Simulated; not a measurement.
# Ti8Ge8Nd7Tb, PBE: a self-consistent calculation at fixed positions

Program: an electronic-structure code (development build), plane waves with its own PAW datasets. The cell is a crystal's, with a point defect. It was generated, and needn't be a real material.

## Input

Lengths are in Å, energies in eV and positions fractional. Keys for the starting density, mixing and convergence are left out.

```yaml
crystal:
  lattice:
    - [7.936174, 3.935957, -0.051704]
    - [-0.106886, 8.085685, -0.082859]
    - [3.985013, -0.132431, 7.760469]
  atoms:
    - { symbol: Ti, position: [0.368569, 0.442572, 0.003814] }
    - { symbol: Ti, position: [0.373607, 0.933698, 0.998884] }
    - { symbol: Ti, position: [0.874221, 0.186987, 0.005259] }
    - { symbol: Ti, position: [0.877629, 0.683749, 0.995209] }
    - { symbol: Ti, position: [0.125498, 0.312488, 0.998929] }
    - { symbol: Ti, position: [0.132, 0.81463, 0.00101] }
    - { symbol: Ti, position: [0.626077, 0.060085, 1.0e-06] }
    - { symbol: Ti, position: [0.638362, 0.552583, 0.991705] }
    - { symbol: Ge, position: [0.007199, 0.11942, 0.233669] }
    - { symbol: Ge, position: [0.020035, 0.613484, 0.227072] }
    - { symbol: Ge, position: [0.511387, 0.367451, 0.227314] }
    - { symbol: Ge, position: [0.510528, 0.868282, 0.224733] }
    - { symbol: Ge, position: [0.490382, 0.129266, 0.780104] }
    - { symbol: Ge, position: [0.487562, 0.632024, 0.775866] }
    - { symbol: Ge, position: [0.978706, 0.38645, 0.781546] }
    - { symbol: Ge, position: [0.988096, 0.880942, 0.773964] }
    - { symbol: Nd, position: [0.299999, 0.478022, 0.650481] }
    - { symbol: Nd, position: [0.2902, 0.980882, 0.657143] }
    - { symbol: Nd, position: [0.799292, 0.226373, 0.647995] }
    - { symbol: Nd, position: [0.797431, 0.731461, 0.651016] }
    - { symbol: Nd, position: [0.199333, 0.274017, 0.344834] }
    - { symbol: Nd, position: [0.202207, 0.772256, 0.34483] }
    - { symbol: Nd, position: [0.703881, 0.02066, 0.348143] }
    - { symbol: Tb, position: [0.695285, 0.524534, 0.348415] }
kpoints:
  mp_grid: { grid: [3, 3, 3], shift: [0.5, 0.5, 0.5] }
magnetization:
  spin_polarized: false
scf:
  occupations: { method: fermi_dirac }
  lower_state_search: "off"
hamiltonian:
  pseudopotentials: { kind: paw }
  xc: pbe
basis:
  ecutwfc: 420
```

## Result

- Free energy: -115616.4020 eV per cell, -4817.3501 eV per atom (its zero depends on the PAW datasets)
- Energy extrapolated to zero smearing: -115613.8913 eV per cell
- Valence electrons: 325
- k-points at the start of the run: 14
- Spin: not polarised

Electrons near each atom are the smooth valence density's integral over a sphere (radii in Å: Ti 1.40, Ge 1.40, Nd 1.40, Tb 1.40). The spheres may overlap, only waves up to 11 Å⁻¹ are summed, and the values aren't ionic charges.

| Atom | Electrons |
|---|---|
| Ti 1 | 11.02 |
| Ti 2 | 11.03 |
| Ti 3 | 11.01 |
| Ti 4 | 11.00 |
| Ti 5 | 11.00 |
| Ti 6 | 11.02 |
| Ti 7 | 11.01 |
| Ti 8 | 11.04 |
| Ge 9 | 13.23 |
| Ge 10 | 13.24 |
| Ge 11 | 13.22 |
| Ge 12 | 13.21 |
| Ge 13 | 13.24 |
| Ge 14 | 13.25 |
| Ge 15 | 13.30 |
| Ge 16 | 13.23 |
| Nd 17 | 11.59 |
| Nd 18 | 11.59 |
| Nd 19 | 11.59 |
| Nd 20 | 11.59 |
| Nd 21 | 11.59 |
| Nd 22 | 11.60 |
| Nd 23 | 11.59 |
| Tb 24 | 16.90 |

Long-wave Fourier components of the smooth valence density, as the integral over the cell of the density times exp(-iG·r), in electrons:

| h k l | d, Å | Re | Im |
|---|---|---|---|
| 0 0 1 | 7.764 | 45.2 | -4.43 |
| 1 0 0 | 7.112 | -0.72 | 4.93 |
| 1 0 1 | 7.094 | 3.04 | -2.25 |
| 0 1 0 | 7.071 | -5.60 | 0.95 |
| 1 1 0 | 6.984 | 2.70 | -5.46 |
| 0 1 -1 | 6.009 | 3.15 | -4.86 |
| 1 1 1 | 5.823 | -5.08 | 0.24 |
| 1 1 -1 | 4.731 | 0.89 | 3.47 |
| 0 1 1 | 4.689 | 1.37 | 3.86 |
| 1 -1 1 | 4.461 | -5.72 | 0.25 |
| 1 0 -1 | 4.350 | -1.54 | -4.83 |
| 2 1 1 | 4.342 | 2.47 | -7.36 |
| 1 0 2 | 4.338 | -4.83 | -2.03 |
| 1 -1 0 | 4.115 | 0.57 | -3.87 |

This state isn't known to be the ground state. Spin polarisation was switched off, and a magnetic state may lie much lower.
